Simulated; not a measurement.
# O5Li5Bi, a composed functional: a self-consistent calculation at fixed positions

Program: an electronic-structure code (development build), plane waves with its own PAW datasets. The cell is a known structure type with other elements put in, at an estimated volume, with no exact symmetry. It was generated, and needn't be a real material.

## Input

Lengths are in Å, energies in eV and positions fractional. Keys for the starting density, mixing and convergence are left out.

```yaml
crystal:
  lattice:
    - [0.00328849, 4.21123489, 0.01778648]
    - [5.07807835, -2.10166788, -0.03168801]
    - [2.0466453, -0.02244385, -5.62277196]
  atoms:
    - { symbol: O, position: [0.513777, 0.963781, 0.900592] }
    - { symbol: O, position: [0.85766, 0.697575, 0.272009] }
    - { symbol: Li, position: [0.339168, 0.605517, 0.376318] }
    - { symbol: Bi, position: [0.964983, 0.008776, 0.018737] }
    - { symbol: Li, position: [0.711099, 0.442306, 0.666844] }
    - { symbol: O, position: [0.113784, 0.263387, 0.670494] }
    - { symbol: Li, position: [0.972376, 0.932917, 0.447651] }
    - { symbol: Li, position: [0.59072, 0.30048, 0.166941] }
    - { symbol: O, position: [0.903781, 0.677682, 0.805243] }
    - { symbol: O, position: [0.12798, 0.303421, 0.176613] }
    - { symbol: Li, position: [0.346728, 0.566465, 0.869228] }
kpoints:
  mp_grid: { grid: [5, 4, 3], shift: [0.0, 0.5, 0.5] }
magnetization:
  spin_polarized: false
scf:
  occupations: { method: fermi_dirac }
  lower_state_search: "off"
hamiltonian:
  pseudopotentials: { kind: paw }
  xc:
    exchange: { pbe: { weight: 1.0, kappa: 0.63, mu: 0.1355 } }
    correlation: { pbe: { weight: 1.0, beta: 0.0832 } }
basis:
  ecutwfc: 420
```

## Result

- Free energy: -16043.0893 eV per cell, -1458.4627 eV per atom (its zero depends on the PAW datasets)
- Energy extrapolated to zero smearing: -16043.0881 eV per cell
- Valence electrons: 60
- k-points at the start of the run: 30
- Spin: not polarised

Electrons near each atom are the smooth valence density's integral over a sphere (radii in Å: O 0.95, Li 1.40, Bi 1.40). The spheres may overlap, only waves up to 11 Å⁻¹ are summed, and the values aren't ionic charges.

| Atom | Electrons |
|---|---|
| O 1 | 5.61 |
| O 2 | 5.85 |
| Li 3 | 2.96 |
| Bi 4 | 13.77 |
| Li 5 | 3.76 |
| O 6 | 5.61 |
| Li 7 | 3.61 |
| Li 8 | 2.99 |
| O 9 | 5.58 |
| O 10 | 5.68 |
| Li 11 | 3.48 |

Long-wave Fourier components of the smooth valence density, as the integral over the cell of the density times exp(-iG·r), in electrons:

| h k l | d, Å | Re | Im |
|---|---|---|---|
| 0 0 1 | 5.613 | 15.1 | 1.15 |
| 0 1 0 | 4.766 | 5.03 | 0.41 |
| 0 1 1 | 4.478 | 11.5 | 0.15 |
| 1 0 0 | 3.858 | 16.9 | 2.46 |
| 1 -1 0 | 3.846 | 14.9 | 2.96 |
| 1 -1 -1 | 3.416 | 2.25 | 8.12 |
| 1 0 1 | 3.396 | 2.77 | -0.71 |
| 0 1 -1 | 3.136 | 10.1 | -0.49 |
| 1 0 -1 | 3.000 | 1.99 | 4.14 |
| 1 -1 1 | 2.975 | 2.04 | -2.01 |
| 0 1 2 | 2.896 | -0.96 | 1.38 |
| 0 0 2 | 2.807 | -4.57 | 0.65 |
| 1 -2 -1 | 2.597 | 6.72 | 7.45 |
| 1 1 1 | 2.596 | 4.10 | -0.64 |

This state isn't known to be the ground state.
